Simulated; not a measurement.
# Te7Sn2Mn2, RPBE: a self-consistent calculation at fixed positions

Program: an electronic-structure code (development build), plane waves with its own PAW datasets. The system is an isolated atom, molecule or cluster in a periodic box.

## Input

Lengths are in Å, energies in eV and positions fractional. Keys for the starting density, mixing and convergence are left out.

```yaml
crystal:
  lattice:
    - [19.562237, 0.0, 0.0]
    - [0.0, 15.661359, 0.0]
    - [0.0, 0.0, 16.614564]
  atoms:
    - { symbol: Te, position: [0.504176861, 0.446910608, 0.401328704] }
    - { symbol: Sn, position: [0.622432793, 0.542264916, 0.43120835] }
    - { symbol: Mn, position: [0.494192396, 0.474522488, 0.570878315], spin: 4.5 }
    - { symbol: Te, position: [0.743211992, 0.460214836, 0.384316116] }
    - { symbol: Te, position: [0.614583821, 0.570466632, 0.597438353] }
    - { symbol: Te, position: [0.486620916, 0.321872219, 0.663249177] }
    - { symbol: Te, position: [0.372352606, 0.555742633, 0.618202788] }
    - { symbol: Te, position: [0.630023768, 0.690985948, 0.339947918] }
    - { symbol: Sn, position: [0.366553491, 0.404421669, 0.708714599] }
    - { symbol: Te, position: [0.247393989, 0.309014052, 0.682285043] }
    - { symbol: Mn, position: [0.752606011, 0.608665357, 0.291285401], spin: 4.5 }
kpoints:
  mp_grid: { grid: [1, 1, 1], shift: [0.0, 0.0, 0.0] }
magnetization:
  spin_polarized: true
scf:
  occupations: { method: fermi_dirac }
hamiltonian:
  pseudopotentials: { kind: paw }
  xc: rpbe
basis:
  ecutwfc: 420
```

## Result

- Free energy: -68792.2640 eV per cell, -6253.8422 eV per atom (its zero depends on the PAW datasets)
- Energy extrapolated to zero smearing: -68792.0964 eV per cell
- Valence electrons: 170
- k-points at the start of the run: 1
- Spin: collinear
- Total spin moment of the cell: about 8.1 μB

Electrons near each atom are the smooth valence density's integral over a sphere (radii in Å: Te 1.40, Sn 1.40, Mn 1.40). The spheres may overlap, only waves up to 11 Å⁻¹ are summed, and the values aren't ionic charges. The spin moments are the program's own, from other spheres that don't overlap.

| Atom | Electrons | Spin moment, μB |
|---|---|---|
| Te 1 | 14.02 | -0.14 |
| Sn 2 | 12.19 | 0.02 |
| Mn 3 | 13.82 | 4.07 |
| Te 4 | 14.05 | 0.00 |
| Te 5 | 14.03 | -0.14 |
| Te 6 | 14.02 | -0.10 |
| Te 7 | 14.02 | -0.11 |
| Te 8 | 14.04 | 0.00 |
| Sn 9 | 12.11 | 0.04 |
| Te 10 | 13.95 | -0.19 |
| Mn 11 | 13.67 | 4.40 |

Long-wave Fourier components of the smooth valence density, as its integral over the cell times exp(-iG·r), in electrons:

| h k l | d, Å | Re | Im |
|---|---|---|---|
| 1 0 0 | 19.562 | -99.2 | 23.1 |
| 0 0 1 | 16.615 | -105 | 14.3 |
| 0 1 0 | 15.661 | -127 | -8.33 |
| 1 0 1 | 12.664 | 133 | -39.7 |
| 1 0 -1 | 12.664 | 3.63 | -0.74 |
| 1 1 0 | 12.226 | 37.1 | -18.3 |
| 1 -1 0 | 12.226 | 117 | -28.7 |
| 0 1 1 | 11.396 | 126 | -4.55 |
| 0 1 -1 | 11.396 | 41.4 | 7.62 |
| 1 1 1 | 9.847 | -101 | 30.7 |
| 1 1 -1 | 9.847 | 20.6 | 6.45 |
| 1 -1 1 | 9.847 | -96.4 | 38.3 |
| 1 -1 -1 | 9.847 | -46.9 | 0.46 |
| 2 0 0 | 9.781 | -0.58 | -13.8 |

This state isn't known to be the ground state.
